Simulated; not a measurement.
# Zr4O4S4, r2SCAN: a self-consistent calculation at fixed positions

Program: an electronic-structure code (development build), plane waves with its own PAW datasets. The cell is strained, with displaced atoms. It was generated, and needn't be a real material.

## Input

Lengths are in Å, energies in eV and positions fractional. Keys for the starting density, mixing and convergence are left out.

```yaml
crystal:
  lattice:
    - [5.97817, -0.097585, 0.077525]
    - [-0.097585, 5.776336, 0.156622]
    - [0.077525, 0.156622, 5.730447]
  atoms:
    - { symbol: Zr, position: [0.289772, 0.286307, 0.304294] }
    - { symbol: Zr, position: [0.205621, 0.691658, 0.818896] }
    - { symbol: Zr, position: [0.823825, 0.214034, 0.668834] }
    - { symbol: Zr, position: [0.675004, 0.802641, 0.189396] }
    - { symbol: O, position: [0.92634, 0.924265, 0.948764] }
    - { symbol: O, position: [0.569966, 0.088626, 0.433682] }
    - { symbol: O, position: [0.421379, 0.572855, 0.072347] }
    - { symbol: O, position: [0.079797, 0.408214, 0.566238] }
    - { symbol: S, position: [0.578142, 0.558652, 0.57766] }
    - { symbol: S, position: [0.923398, 0.419473, 0.067635] }
    - { symbol: S, position: [0.067462, 0.927955, 0.420883] }
    - { symbol: S, position: [0.448621, 0.068809, 0.915014] }
kpoints:
  mp_grid: { grid: [3, 3, 3], shift: [0.0, 0.0, 0.5] }
magnetization:
  spin_polarized: false
scf:
  occupations: { method: fermi_dirac, width: 0.1492 }
  lower_state_search: "off"
hamiltonian:
  pseudopotentials: { kind: paw }
  xc: r2scan
basis:
  ecutwfc: 500
```

## Result

- Free energy: -22698.7811 eV per cell, -1891.5651 eV per atom (its zero depends on the PAW datasets)
- Energy extrapolated to zero smearing: -22698.7809 eV per cell
- Valence electrons: 96
- k-points at the start of the run: 14
- Spin: not polarised

Electrons near each atom are the smooth valence density's integral over a sphere (radii in Å: Zr 1.40, O 0.95, S 1.32). The spheres may overlap, only waves up to 11 Å⁻¹ are summed, and the values aren't ionic charges.

| Atom | Electrons |
|---|---|
| Zr 1 | 9.96 |
| Zr 2 | 9.83 |
| Zr 3 | 10.12 |
| Zr 4 | 9.93 |
| O 5 | 5.68 |
| O 6 | 5.69 |
| O 7 | 5.77 |
| O 8 | 5.81 |
| S 9 | 5.49 |
| S 10 | 5.46 |
| S 11 | 5.51 |
| S 12 | 5.49 |

Long-wave Fourier components of the smooth valence density, as the integral over the cell of the density times exp(-iG·r), in electrons:

| h k l | d, Å | Re | Im |
|---|---|---|---|
| 1 0 0 | 5.974 | -0.05 | -0.76 |
| 0 1 0 | 5.767 | -0.23 | -2.17 |
| 0 0 1 | 5.723 | -0.14 | -1.10 |
| 1 -1 0 | 4.222 | -0.33 | 13.1 |
| 1 0 1 | 4.191 | -1.29 | 9.77 |
| 0 1 1 | 4.179 | -0.05 | 13.6 |
| 1 1 0 | 4.080 | -0.17 | 7.86 |
| 1 0 -1 | 4.076 | -0.91 | -11.3 |
| 0 1 -1 | 3.955 | -0.47 | 17.0 |
| 1 -1 -1 | 3.432 | 3.06 | 19.9 |
| 1 1 1 | 3.417 | 3.63 | 20.0 |
| 1 -1 1 | 3.365 | 3.23 | -17.9 |
| 1 1 -1 | 3.235 | 3.32 | -16.0 |
| 2 0 0 | 2.987 | 0.76 | -0.75 |

This state isn't known to be the ground state.
